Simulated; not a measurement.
# ZrOs2, PBE: a self-consistent calculation at fixed positions

Program: an electronic-structure code (development build), plane waves with its own PAW datasets. The cell is a crystal's, with a point defect. It was generated, and needn't be a real material.

## Input

Lengths are in Å, energies in eV and positions fractional. Keys for the starting density, mixing and convergence are left out.

```yaml
crystal:
  lattice:
    - [6.431317, -0.085037, -0.145695]
    - [-0.042518, 3.376008, -0.04648]
    - [-0.072847, -0.04648, 3.227847]
  atoms:
    - { symbol: Zr, position: [0.244215, 0.510608, 0.47293] }
    - { symbol: Os, position: [0.009093, 0.020201, 0.988046] }
    - { symbol: Os, position: [0.501908, 0.010621, 0.020075] }
kpoints:
  mp_grid: { grid: [3, 5, 6], shift: [0.5, 0.0, 0.0] }
magnetization:
  spin_polarized: false
scf:
  occupations: { method: fermi_dirac }
  lower_state_search: "off"
hamiltonian:
  pseudopotentials: { kind: paw }
  xc: pbe
basis:
  ecutwfc: 420
```

## Result

- Free energy: -26949.1879 eV per cell, -8983.0626 eV per atom (its zero depends on the PAW datasets)
- Energy extrapolated to zero smearing: -26949.0884 eV per cell
- Valence electrons: 44
- k-points at the start of the run: 46
- Spin: not polarised

Electrons near each atom are the smooth valence density's integral over a sphere (radii in Å: Zr 1.40, Os 1.40). The spheres may overlap, only waves up to 11 Å⁻¹ are summed, and the values aren't ionic charges.

| Atom | Electrons |
|---|---|
| Zr 1 | 10.26 |
| Os 2 | 14.58 |
| Os 3 | 14.47 |

Long-wave Fourier components of the smooth valence density, as its integral over the cell times exp(-iG·r), in electrons:

| h k l | d, Å | Re | Im |
|---|---|---|---|
| 1 0 0 | 6.425 | 0.35 | -10.7 |
| 0 1 0 | 3.374 | 13.3 | -1.51 |
| 0 0 1 | 3.224 | 12.9 | -1.61 |
| 2 0 0 | 3.212 | 12.9 | -1.82 |
| 1 -1 0 | 3.021 | -0.60 | 5.90 |
| 1 1 0 | 2.955 | 0.03 | 4.66 |
| 1 0 -1 | 2.936 | 0.79 | 3.38 |
| 1 0 1 | 2.830 | -1.06 | 6.48 |
| 0 1 -1 | 2.366 | 17.5 | -1.95 |
| 2 -1 0 | 2.358 | 17.7 | 0.97 |
| 2 0 -1 | 2.330 | 17.2 | -0.97 |
| 0 1 1 | 2.298 | 16.8 | -1.16 |
| 2 1 0 | 2.296 | 16.8 | -2.11 |
| 1 1 -1 | 2.231 | -0.97 | -5.68 |

This state isn't known to be the ground state.
